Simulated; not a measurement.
# S8B4Ba2, PBE: a self-consistent calculation at fixed positions

Program: an electronic-structure code (development build), plane waves with its own PAW datasets. The cell is strained, with displaced atoms. It was generated, and needn't be a real material.

## Input

Lengths are in Å, energies in eV and positions fractional. Keys for the starting density, mixing and convergence are left out.

```yaml
crystal:
  lattice:
    - [6.741131, 0.006298, 0.029404]
    - [3.363127, -7.950759, 0.02222]
    - [2.163142, 0.007438, -5.678926]
  atoms:
    - { symbol: S, position: [0.290539, 0.039815, 0.745398] }
    - { symbol: S, position: [0.292765, 0.975815, 0.281969] }
    - { symbol: B, position: [0.895635, 0.722354, 0.622653] }
    - { symbol: B, position: [0.615514, 0.271546, 0.123986] }
    - { symbol: B, position: [0.455564, 0.042937, 0.94761] }
    - { symbol: B, position: [0.499376, 0.956333, 0.442869] }
    - { symbol: S, position: [0.437426, 0.267024, 0.947185] }
    - { symbol: S, position: [0.69589, 0.723887, 0.455213] }
    - { symbol: Ba, position: [0.907731, 0.310222, 0.536803] }
    - { symbol: Ba, position: [0.204415, 0.697758, 0.017186] }
    - { symbol: S, position: [0.679716, 0.089265, 0.323454] }
    - { symbol: S, position: [0.785976, 0.90581, 0.838172] }
    - { symbol: S, position: [0.127196, 0.56265, 0.599826] }
    - { symbol: S, position: [0.710189, 0.431425, 0.079591] }
kpoints:
  mp_grid: { grid: [3, 3, 3], shift: [0.0, 0.0, 0.0] }
magnetization:
  spin_polarized: false
scf:
  occupations: { method: fermi_dirac }
  lower_state_search: "off"
hamiltonian:
  pseudopotentials: { kind: paw }
  xc: pbe
basis:
  ecutwfc: 420
```

## Result

- Free energy: -19752.0825 eV per cell, -1410.8630 eV per atom (its zero depends on the PAW datasets)
- Energy extrapolated to zero smearing: -19752.0825 eV per cell
- Valence electrons: 80
- k-points at the start of the run: 14
- Spin: not polarised

Electrons near each atom are the smooth valence density's integral over a sphere (radii in Å: S 1.32, B 1.15, Ba 1.40). The spheres may overlap, only waves up to 11 Å⁻¹ are summed, and the values aren't ionic charges.

| Atom | Electrons |
|---|---|
| S 1 | 5.60 |
| S 2 | 5.50 |
| B 3 | 3.40 |
| B 4 | 3.40 |
| B 5 | 3.07 |
| B 6 | 3.29 |
| S 7 | 5.61 |
| S 8 | 5.52 |
| Ba 9 | 7.32 |
| Ba 10 | 7.30 |
| S 11 | 5.62 |
| S 12 | 5.50 |
| S 13 | 5.72 |
| S 14 | 5.61 |

Long-wave Fourier components of the smooth valence density, as the integral over the cell of the density times exp(-iG·r), in electrons:

| h k l | d, Å | Re | Im |
|---|---|---|---|
| 0 1 0 | 7.954 | 6.76 | -0.48 |
| 1 0 0 | 5.868 | -3.93 | 3.22 |
| 1 1 0 | 5.863 | -5.74 | 2.95 |
| 0 0 1 | 5.688 | -0.31 | 1.40 |
| 1 0 1 | 4.981 | -5.46 | 0.00 |
| 1 1 1 | 4.973 | 7.01 | 3.29 |
| 0 1 -1 | 4.631 | 1.85 | -0.71 |
| 0 1 1 | 4.623 | -2.63 | -2.80 |
| 1 -1 0 | 4.062 | -13.6 | -8.19 |
| 1 2 0 | 4.057 | -13.3 | -5.65 |
| 0 2 0 | 3.977 | -0.28 | -0.53 |
| 1 -1 1 | 3.732 | 0.01 | -5.12 |
| 1 2 1 | 3.722 | -0.88 | 4.48 |
| 1 1 -1 | 3.545 | 12.1 | 13.5 |

This state isn't known to be the ground state.
